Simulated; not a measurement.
# K2SbTlMn2, LDA: a self-consistent calculation at fixed positions

Program: an electronic-structure code (development build), plane waves with its own PAW datasets. The cell is a crystal's, with a point defect. It was generated, and needn't be a real material.

## Input

Lengths are in Å, energies in eV and positions fractional. Keys for the starting density, mixing and convergence are left out.

```yaml
crystal:
  lattice:
    - [4.487617, -0.071184, -0.074222]
    - [-0.071184, 4.573003, -0.095503]
    - [-0.130213, -0.167547, 8.555685]
  atoms:
    - { symbol: K, position: [0.024535, 0.46389, 0.686433] }
    - { symbol: K, position: [0.500579, 0.99724, 0.352049] }
    - { symbol: Sb, position: [0.994192, 0.510934, 0.197464] }
    - { symbol: Tl, position: [0.480799, 0.001516, 0.801731] }
    - { symbol: Mn, position: [1.8e-05, 0.001913, 0.988084] }
    - { symbol: Mn, position: [0.493617, 0.491121, 0.000666] }
kpoints:
  mp_grid: { grid: [4, 4, 2], shift: [0.5, 0.5, 0.5] }
magnetization:
  spin_polarized: false
scf:
  occupations: { method: cold, width: 0.2471 }
  lower_state_search: "off"
hamiltonian:
  pseudopotentials: { kind: paw }
  xc: lda
basis:
  ecutwfc: 420
```

## Result

- Free energy: -28152.9964 eV per cell, -4692.1661 eV per atom (its zero depends on the PAW datasets)
- Energy extrapolated to zero smearing: -28152.9729 eV per cell
- Valence electrons: 76
- k-points at the start of the run: 16
- Spin: not polarised

Electrons near each atom are the smooth valence density's integral over a sphere (radii in Å: K 1.40, Sb 1.40, Tl 1.40, Mn 1.40). The spheres may overlap, only waves up to 11 Å⁻¹ are summed, and the values aren't ionic charges.

| Atom | Electrons |
|---|---|
| K 1 | 7.88 |
| K 2 | 7.84 |
| Sb 3 | 13.13 |
| Tl 4 | 11.44 |
| Mn 5 | 14.08 |
| Mn 6 | 14.09 |

Long-wave Fourier components of the smooth valence density, as its integral over the cell times exp(-iG·r), in electrons:

| h k l | d, Å | Re | Im |
|---|---|---|---|
| 0 0 1 | 8.547 | 28.8 | 0.14 |
| 0 1 0 | 4.569 | -1.74 | -1.52 |
| 1 0 0 | 4.484 | 1.96 | -2.24 |
| 0 0 2 | 4.273 | 1.57 | 1.99 |
| 0 1 -1 | 4.100 | -4.26 | -9.44 |
| 1 0 -1 | 4.025 | -0.31 | 6.79 |
| 0 1 1 | 3.962 | 0.13 | 8.94 |
| 1 0 1 | 3.918 | 4.22 | -7.32 |
| 1 -1 0 | 3.253 | -5.56 | 0.08 |
| 0 1 -2 | 3.187 | 3.96 | -20.9 |
| 1 1 0 | 3.150 | -5.69 | -0.07 |
| 1 0 -2 | 3.145 | -3.93 | 17.5 |
| 0 1 2 | 3.059 | 2.94 | 19.4 |
| 1 -1 1 | 3.046 | 19.0 | 0.90 |

This state isn't known to be the ground state.
